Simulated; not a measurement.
# Ba6Sn2O2, a composed functional: a self-consistent calculation at fixed positions

Program: an electronic-structure code (development build), plane waves with its own PAW datasets. The cell is strained, with displaced atoms. It was generated, and needn't be a real material.

## Input

Lengths are in Å, energies in eV and positions fractional. Keys for the starting density, mixing and convergence are left out.

```yaml
crystal:
  lattice:
    - [11.030678, 0.196343, 0.055121]
    - [0.098171, 5.484462, -0.110287]
    - [0.027561, -0.110287, 5.584361]
  atoms:
    - { symbol: Ba, position: [0.249462, 0.999928, 0.988631] }
    - { symbol: Ba, position: [0.740064, 0.028783, 0.020703] }
    - { symbol: Ba, position: [0.020484, 0.46986, 0.995389] }
    - { symbol: Ba, position: [0.504587, 0.487653, 0.998062] }
    - { symbol: Ba, position: [0.99996, 0.025798, 0.509055] }
    - { symbol: Ba, position: [0.49167, 0.993264, 0.486156] }
    - { symbol: Sn, position: [0.236793, 0.521132, 0.507758] }
    - { symbol: Sn, position: [0.743227, 0.528639, 0.520917] }
    - { symbol: O, position: [0.98113, 0.989811, 0.96851] }
    - { symbol: O, position: [0.510293, 0.974224, 0.999469] }
kpoints:
  mp_grid: { grid: [2, 4, 3], shift: [0.5, 0.5, 0.5] }
magnetization:
  spin_polarized: false
scf:
  occupations: { method: cold, width: 0.0387 }
  lower_state_search: "off"
hamiltonian:
  pseudopotentials: { kind: paw }
  xc:
    exchange: { pbe: { weight: 1.0, kappa: 0.94, mu: 0.1172 } }
    correlation: pbe
basis:
  ecutwfc: 420
```

## Result

- Free energy: -48074.6426 eV per cell, -4807.4643 eV per atom (its zero depends on the PAW datasets)
- Energy extrapolated to zero smearing: -48074.6426 eV per cell
- Valence electrons: 100
- k-points at the start of the run: 12
- Spin: not polarised

Electrons near each atom are the smooth valence density's integral over a sphere (radii in Å: Ba 1.40, Sn 1.40, O 0.95). The spheres may overlap, only waves up to 11 Å⁻¹ are summed, and the values aren't ionic charges.

| Atom | Electrons |
|---|---|
| Ba 1 | 7.37 |
| Ba 2 | 7.39 |
| Ba 3 | 7.38 |
| Ba 4 | 7.38 |
| Ba 5 | 7.38 |
| Ba 6 | 7.37 |
| Sn 7 | 12.18 |
| Sn 8 | 12.15 |
| O 9 | 5.54 |
| O 10 | 5.56 |

Long-wave Fourier components of the smooth valence density, as the integral over the cell of the density times exp(-iG·r), in electrons:

| h k l | d, Å | Re | Im |
|---|---|---|---|
| 1 0 0 | 11.025 | -0.07 | -0.21 |
| 0 0 1 | 5.581 | 1.35 | 2.97 |
| 2 0 0 | 5.513 | 1.14 | -4.71 |
| 0 1 0 | 5.479 | 1.49 | 1.09 |
| 1 0 1 | 5.001 | -0.83 | 2.94 |
| 1 1 0 | 4.978 | -0.30 | -1.15 |
| 1 0 -1 | 4.957 | -1.24 | -1.39 |
| 1 -1 0 | 4.837 | -1.06 | 3.70 |
| 0 1 -1 | 3.990 | 20.4 | -2.24 |
| 2 1 0 | 3.958 | 20.0 | 1.53 |
| 2 0 1 | 3.944 | 19.7 | -0.14 |
| 2 0 -1 | 3.900 | 19.7 | 0.69 |
| 0 1 1 | 3.833 | 19.3 | -4.79 |
| 2 -1 0 | 3.818 | 19.7 | 7.19 |

This state isn't known to be the ground state.
